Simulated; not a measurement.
# Mg2O8Ti4, a composed functional: a self-consistent calculation at fixed positions

Program: an electronic-structure code (development build), plane waves with its own PAW datasets. The cell is a known structure type with other elements put in, at an estimated volume. It was generated, and needn't be a real material.

## Input

Lengths are in Å, energies in eV and positions fractional. Keys for the starting density, mixing and convergence are left out.

```yaml
crystal:
  lattice:
    - [-3.05439315, 3.05439315, 4.31138042]
    - [3.05439315, -3.05439315, 4.31138042]
    - [3.05439315, 3.05439315, -4.31138042]
  atoms:
    - { symbol: Mg, position: [0.875, 0.125, 0.75] }
    - { symbol: Mg, position: [0.125, 0.875, 0.25] }
    - { symbol: O, position: [0.2598, 0.7415, 0.5183] }
    - { symbol: O, position: [0.7415, 0.7232, 0.4817] }
    - { symbol: O, position: [0.7232, 0.7415, 0.9817] }
    - { symbol: O, position: [0.7415, 0.2598, 0.0183] }
    - { symbol: O, position: [0.7402, 0.2585, 0.4817] }
    - { symbol: O, position: [0.2585, 0.7402, 0.9817] }
    - { symbol: O, position: [0.2768, 0.2585, 0.0183] }
    - { symbol: O, position: [0.2585, 0.2768, 0.5183] }
    - { symbol: Ti, position: [0.5, 0.5, 0.0] }
    - { symbol: Ti, position: [0.5, 0.0, 0.0] }
    - { symbol: Ti, position: [0.0, 0.5, 0.5] }
    - { symbol: Ti, position: [0.5, 0.5, 0.5] }
kpoints:
  mp_grid: { grid: [4, 4, 4], shift: [0.5, 0.5, 0.5] }
magnetization:
  spin_polarized: false
scf:
  occupations: { method: fermi_dirac, width: 0.018 }
  lower_state_search: "off"
hamiltonian:
  pseudopotentials: { kind: paw }
  xc: { exchange: r2scan, correlation: pbesol }
basis:
  ecutwfc: 500
```

## Result

- Free energy: -18470.4305 eV per cell, -1319.3165 eV per atom (its zero depends on the PAW datasets)
- Energy extrapolated to zero smearing: -18470.4237 eV per cell
- Valence electrons: 116
- k-points at the start of the run: 11
- Spin: not polarised

Electrons near each atom are the smooth valence density's integral over a sphere (radii in Å: Mg 1.40, O 0.95, Ti 1.40). The spheres may overlap, only waves up to 11 Å⁻¹ are summed, and the values aren't ionic charges.

| Atom | Electrons |
|---|---|
| Mg 1 | 9.58 |
| Mg 2 | 9.58 |
| O 3 | 5.79 |
| O 4 | 5.79 |
| O 5 | 5.79 |
| O 6 | 5.79 |
| O 7 | 5.79 |
| O 8 | 5.79 |
| O 9 | 5.79 |
| O 10 | 5.79 |
| Ti 11 | 11.30 |
| Ti 12 | 11.30 |
| Ti 13 | 11.30 |
| Ti 14 | 11.30 |

Long-wave Fourier components of the smooth valence density, as the integral over the cell of the density times exp(-iG·r), in electrons:

| h k l | d, Å | Re | Im |
|---|---|---|---|
| 0 1 0 | 4.985 | -10.9 | 0.00 |
| 0 1 -1 | 4.985 | 10.9 | 0.00 |
| 1 0 0 | 4.985 | -10.9 | 0.00 |
| 1 0 -1 | 4.985 | -10.9 | 0.00 |
| 1 -1 1 | 3.054 | -14.7 | 0.00 |
| 1 -1 -1 | 3.054 | 14.7 | 0.00 |
| 0 2 -1 | 3.051 | -14.6 | 0.00 |
| 1 1 0 | 3.051 | 14.6 | 0.00 |
| 1 1 -2 | 3.051 | -14.6 | 0.00 |
| 2 0 -1 | 3.051 | 14.6 | 0.00 |
| 2 -1 0 | 2.604 | -21.3 | 0.00 |
| 2 -1 -1 | 2.604 | 21.3 | 0.00 |
| 0 1 1 | 2.604 | 21.3 | 0.00 |
| 0 1 -2 | 2.604 | -21.3 | 0.00 |

This state isn't known to be the ground state.
